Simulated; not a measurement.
# Ag2Sc2F4, revPBE: a self-consistent calculation at fixed positions

Program: an electronic-structure code (development build), plane waves with its own PAW datasets. The cell is a known structure type with other elements put in, then strained and with its atoms displaced. It was generated, and needn't be a real material.

## Input

Lengths are in Å, energies in eV and positions fractional. Keys for the starting density, mixing and convergence are left out.

```yaml
crystal:
  lattice:
    - [1.676517, 2.884106, 0.021707]
    - [-1.631315, 2.858009, 0.003078]
    - [0.07137, 0.054824, 12.917531]
  atoms:
    - { symbol: Ag, position: [0.352171, 0.326889, 0.24942] }
    - { symbol: Ag, position: [0.665172, 0.659888, 0.749435] }
    - { symbol: Sc, position: [0.010065, 0.001871, 0.003145] }
    - { symbol: Sc, position: [0.006603, 0.99083, 0.500686] }
    - { symbol: F, position: [0.329779, 0.343838, 0.083549] }
    - { symbol: F, position: [0.672408, 0.662028, 0.580752] }
    - { symbol: F, position: [0.345197, 0.329008, 0.418656] }
    - { symbol: F, position: [0.668538, 0.664502, 0.918235] }
kpoints:
  mp_grid: { grid: [6, 6, 2], shift: [0.5, 0.0, 0.0] }
magnetization:
  spin_polarized: false
scf:
  occupations: { method: fermi_dirac, width: 0.0162 }
  lower_state_search: "off"
hamiltonian:
  pseudopotentials: { kind: paw }
  xc: revpbe
basis:
  ecutwfc: 420
```

## Result

- Free energy: -22712.8164 eV per cell, -2839.1021 eV per atom (its zero depends on the PAW datasets)
- Energy extrapolated to zero smearing: -22712.8116 eV per cell
- Valence electrons: 88
- k-points at the start of the run: 36
- Spin: not polarised

Electrons near each atom are the smooth valence density's integral over a sphere (radii in Å: Ag 1.40, Sc 1.40, F 0.96). The spheres may overlap, only waves up to 11 Å⁻¹ are summed, and the values aren't ionic charges.

| Atom | Electrons |
|---|---|
| Ag 1 | 18.01 |
| Ag 2 | 18.00 |
| Sc 3 | 9.74 |
| Sc 4 | 9.76 |
| F 5 | 6.77 |
| F 6 | 6.77 |
| F 7 | 6.76 |
| F 8 | 6.76 |

Long-wave Fourier components of the smooth valence density, as its integral over the cell times exp(-iG·r), in electrons:

| h k l | d, Å | Re | Im |
|---|---|---|---|
| 0 0 1 | 12.917 | -0.07 | -0.25 |
| 0 0 2 | 6.458 | -2.27 | -0.75 |
| 0 0 3 | 4.306 | -0.38 | -0.37 |
| 0 0 4 | 3.229 | 29.9 | -0.17 |
| 1 0 0 | 2.885 | -12.0 | 0.38 |
| 1 1 0 | 2.871 | -8.86 | 0.02 |
| 0 1 0 | 2.847 | -11.0 | -0.22 |
| 1 0 1 | 2.825 | -28.7 | 0.78 |
| 1 0 -1 | 2.808 | 29.2 | -1.71 |
| 1 1 1 | 2.807 | 30.6 | -1.08 |
| 1 1 -1 | 2.797 | -30.5 | 0.03 |
| 0 1 -1 | 2.783 | 29.1 | 0.72 |
| 0 1 1 | 2.777 | -29.6 | -1.13 |
| 1 0 2 | 2.648 | 18.5 | -1.66 |

This state isn't known to be the ground state.
